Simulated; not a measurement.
# Ir3DySi2, PBE: a self-consistent calculation at fixed positions

Program: an electronic-structure code (development build), plane waves with its own PAW datasets. The cell is a known structure type with other elements put in, then strained and with its atoms displaced. It was generated, and needn't be a real material.

## Input

Lengths are in Å, energies in eV and positions fractional. Keys for the starting density, mixing and convergence are left out.

```yaml
crystal:
  lattice:
    - [2.907846, 5.086157, 0.007187]
    - [-2.939069, 5.104183, -0.025777]
    - [0.01954, -0.006362, 3.498229]
  atoms:
    - { symbol: Ir, position: [0.483173, 0.472313, 0.524442] }
    - { symbol: Ir, position: [0.477315, 0.000548, 0.421951] }
    - { symbol: Ir, position: [0.994727, 0.499149, 0.502583] }
    - { symbol: Dy, position: [0.998539, 0.959234, 0.988784] }
    - { symbol: Si, position: [0.328054, 0.34652, 0.977234] }
    - { symbol: Si, position: [0.685801, 0.665142, 0.970092] }
kpoints:
  mp_grid: { grid: [4, 4, 5], shift: [0.0, 0.0, 0.5] }
magnetization:
  spin_polarized: false
scf:
  occupations: { method: fermi_dirac }
  lower_state_search: "off"
hamiltonian:
  pseudopotentials: { kind: paw }
  xc: pbe
basis:
  ecutwfc: 420
```

## Result

- Free energy: -47683.2906 eV per cell, -7947.2151 eV per atom (its zero depends on the PAW datasets)
- Energy extrapolated to zero smearing: -47682.8607 eV per cell
- Valence electrons: 79
- k-points at the start of the run: 42
- Spin: not polarised

Electrons near each atom are the smooth valence density's integral over a sphere (radii in Å: Ir 1.40, Dy 1.40, Si 1.40). The spheres may overlap, only waves up to 11 Å⁻¹ are summed, and the values aren't ionic charges.

| Atom | Electrons |
|---|---|
| Ir 1 | 16.23 |
| Ir 2 | 16.12 |
| Ir 3 | 16.27 |
| Dy 4 | 17.80 |
| Si 5 | 4.50 |
| Si 6 | 4.05 |

Long-wave Fourier components of the smooth valence density, as its integral over the cell times exp(-iG·r), in electrons:

| h k l | d, Å | Re | Im |
|---|---|---|---|
| 1 1 0 | 5.095 | -1.11 | 5.99 |
| 0 1 0 | 5.085 | -0.51 | 1.76 |
| 1 0 0 | 5.058 | 0.56 | -2.76 |
| 0 0 1 | 3.498 | -15.6 | -1.90 |
| 1 2 0 | 2.945 | 3.95 | 0.67 |
| 2 1 0 | 2.929 | 4.38 | 1.31 |
| 1 -1 0 | 2.923 | 4.19 | -5.42 |
| 0 1 -1 | 2.898 | 21.4 | 10.5 |
| 1 1 -1 | 2.889 | 20.9 | -4.23 |
| 1 0 1 | 2.888 | 19.1 | 5.93 |
| 1 1 1 | 2.879 | 18.4 | 8.65 |
| 0 1 1 | 2.866 | 21.2 | -0.72 |
| 1 0 -1 | 2.866 | 20.0 | -1.91 |
| 2 2 0 | 2.547 | 32.2 | 13.1 |

This state isn't known to be the ground state.
